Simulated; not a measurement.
# P2Eu2Au2, PBE: a self-consistent calculation at fixed positions

Program: an electronic-structure code (development build), plane waves with its own PAW datasets. The cell is strained, with displaced atoms. It was generated, and needn't be a real material.

## Input

Lengths are in Å, energies in eV and positions fractional. Keys for the starting density, mixing and convergence are left out.

```yaml
crystal:
  lattice:
    - [4.397978, 0.010965, -0.05227]
    - [-2.189493, 3.734151, 0.032842]
    - [-0.10008, 0.014829, 8.196805]
  atoms:
    - { symbol: P, position: [0.341036, 0.652312, 0.264228] }
    - { symbol: P, position: [0.680148, 0.343493, 0.747833] }
    - { symbol: Eu, position: [0.996707, 0.012697, 0.993082] }
    - { symbol: Eu, position: [0.984602, 0.977274, 0.513666] }
    - { symbol: Au, position: [0.354603, 0.679821, 0.761515] }
    - { symbol: Au, position: [0.636699, 0.312825, 0.255373] }
kpoints:
  mp_grid: { grid: [5, 5, 3], shift: [0.5, 0.0, 0.0] }
magnetization:
  spin_polarized: false
scf:
  occupations: { method: fermi_dirac }
  lower_state_search: "off"
hamiltonian:
  pseudopotentials: { kind: paw }
  xc: pbe
basis:
  ecutwfc: 420
```

## Result

- Free energy: -45335.1669 eV per cell, -7555.8611 eV per atom (its zero depends on the PAW datasets)
- Energy extrapolated to zero smearing: -45334.2874 eV per cell
- Valence electrons: 82
- k-points at the start of the run: 38
- Spin: not polarised

Electrons near each atom are the smooth valence density's integral over a sphere (radii in Å: P 1.39, Eu 1.40, Au 1.40). The spheres may overlap, only waves up to 11 Å⁻¹ are summed, and the values aren't ionic charges.

| Atom | Electrons |
|---|---|
| P 1 | 4.57 |
| P 2 | 4.61 |
| Eu 3 | 14.71 |
| Eu 4 | 14.71 |
| Au 5 | 18.01 |
| Au 6 | 17.98 |

Long-wave Fourier components of the smooth valence density, as its integral over the cell times exp(-iG·r), in electrons:

| h k l | d, Å | Re | Im |
|---|---|---|---|
| 0 0 1 | 8.195 | 0.27 | 1.97 |
| 0 0 2 | 4.098 | -10.6 | 2.50 |
| 1 0 0 | 3.799 | 2.79 | 1.07 |
| 1 -1 0 | 3.782 | 7.98 | 0.77 |
| 0 1 0 | 3.740 | 8.46 | 0.42 |
| 1 0 -1 | 3.472 | -16.1 | -4.03 |
| 1 -1 -1 | 3.464 | 19.0 | 1.68 |
| 1 0 1 | 3.422 | 15.9 | 0.48 |
| 0 1 1 | 3.407 | -20.0 | -0.37 |
| 1 -1 1 | 3.405 | -19.2 | 3.61 |
| 0 1 -1 | 3.397 | 20.0 | -2.15 |
| 1 0 -2 | 2.812 | 32.1 | 3.57 |
| 1 -1 -2 | 2.811 | 30.3 | 2.44 |
| 0 1 2 | 2.767 | 27.2 | -0.92 |

This state isn't known to be the ground state.
